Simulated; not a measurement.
# Ba6Rb2O2, PBE: a self-consistent calculation at fixed positions

Program: an electronic-structure code (development build), plane waves with its own PAW datasets. The cell is a slab in vacuum. It was generated, and needn't be a real material.

## Input

Lengths are in Å, energies in eV and positions fractional. Keys for the starting density, mixing and convergence are left out.

```yaml
crystal:
  lattice:
    - [8.180847, 0.0, 0.0]
    - [4.10531, 13.831381, 0.0]
    - [0.0, 0.0, 19.43889356]
  atoms:
    - { symbol: Ba, position: [0.350337, 0.409158, 0.47215301] }
    - { symbol: Ba, position: [0.014129, 0.145309, 0.56273231] }
    - { symbol: Ba, position: [0.517795, 0.642378, 0.55414838] }
    - { symbol: Ba, position: [0.361237, 0.927123, 0.49481675] }
    - { symbol: Ba, position: [0.847612, 0.917198, 0.49634547] }
    - { symbol: Ba, position: [0.009643, 0.633242, 0.56111794] }
    - { symbol: Rb, position: [0.494958, 0.134847, 0.56089348] }
    - { symbol: Rb, position: [0.875251, 0.403382, 0.48038619] }
    - { symbol: O, position: [0.02626, 0.071789, 0.43726769] }
    - { symbol: O, position: [0.687972, 0.764591, 0.5252241] }
kpoints:
  mp_grid: { grid: [3, 2, 1], shift: [0.0, 0.5, 0.0] }
magnetization:
  spin_polarized: false
scf:
  occupations: { method: gaussian, width: 0.0189 }
  lower_state_search: "off"
hamiltonian:
  pseudopotentials: { kind: paw }
  xc: pbe
efield:
  axis: 3
  dipole_correction: true
basis:
  ecutwfc: 420
```

## Result

- Free energy: -43362.5390 eV per cell, -4336.2539 eV per atom (its zero depends on the PAW datasets)
- Energy extrapolated to zero smearing: -43362.5355 eV per cell
- Valence electrons: 90
- k-points at the start of the run: 3
- Spin: not polarised

Electrons near each atom are the smooth valence density's integral over a sphere (radii in Å: Ba 1.40, Rb 1.40, O 0.95). The spheres may overlap, only waves up to 11 Å⁻¹ are summed, and the values aren't ionic charges.

| Atom | Electrons |
|---|---|
| Ba 1 | 7.32 |
| Ba 2 | 7.36 |
| Ba 3 | 7.34 |
| Ba 4 | 7.32 |
| Ba 5 | 7.31 |
| Ba 6 | 7.32 |
| Rb 7 | 7.47 |
| Rb 8 | 7.46 |
| O 9 | 5.38 |
| O 10 | 5.47 |

Long-wave Fourier components of the smooth valence density, as its integral over the cell times exp(-iG·r), in electrons:

| h k l | d, Å | Re | Im |
|---|---|---|---|
| 0 0 1 | 19.439 | -84.2 | 9.16 |
| 0 1 0 | 13.831 | 6.99 | 2.58 |
| 0 1 1 | 11.270 | -9.50 | -3.18 |
| 0 1 -1 | 11.270 | -3.54 | -2.58 |
| 0 0 2 | 9.719 | 69.0 | -15.2 |
| 0 1 2 | 7.952 | 10.8 | 4.19 |
| 0 1 -2 | 7.952 | -0.33 | 3.17 |
| 1 1 0 | 7.847 | -4.24 | -6.38 |
| 1 0 0 | 7.843 | 4.46 | 3.17 |
| 1 1 1 | 7.277 | 4.08 | 2.57 |
| 1 1 -1 | 7.277 | 4.69 | 9.49 |
| 1 0 1 | 7.273 | -5.29 | -5.32 |
| 1 0 -1 | 7.273 | -2.26 | -1.35 |
| 0 2 0 | 6.916 | 7.08 | -7.11 |

This state isn't known to be the ground state.
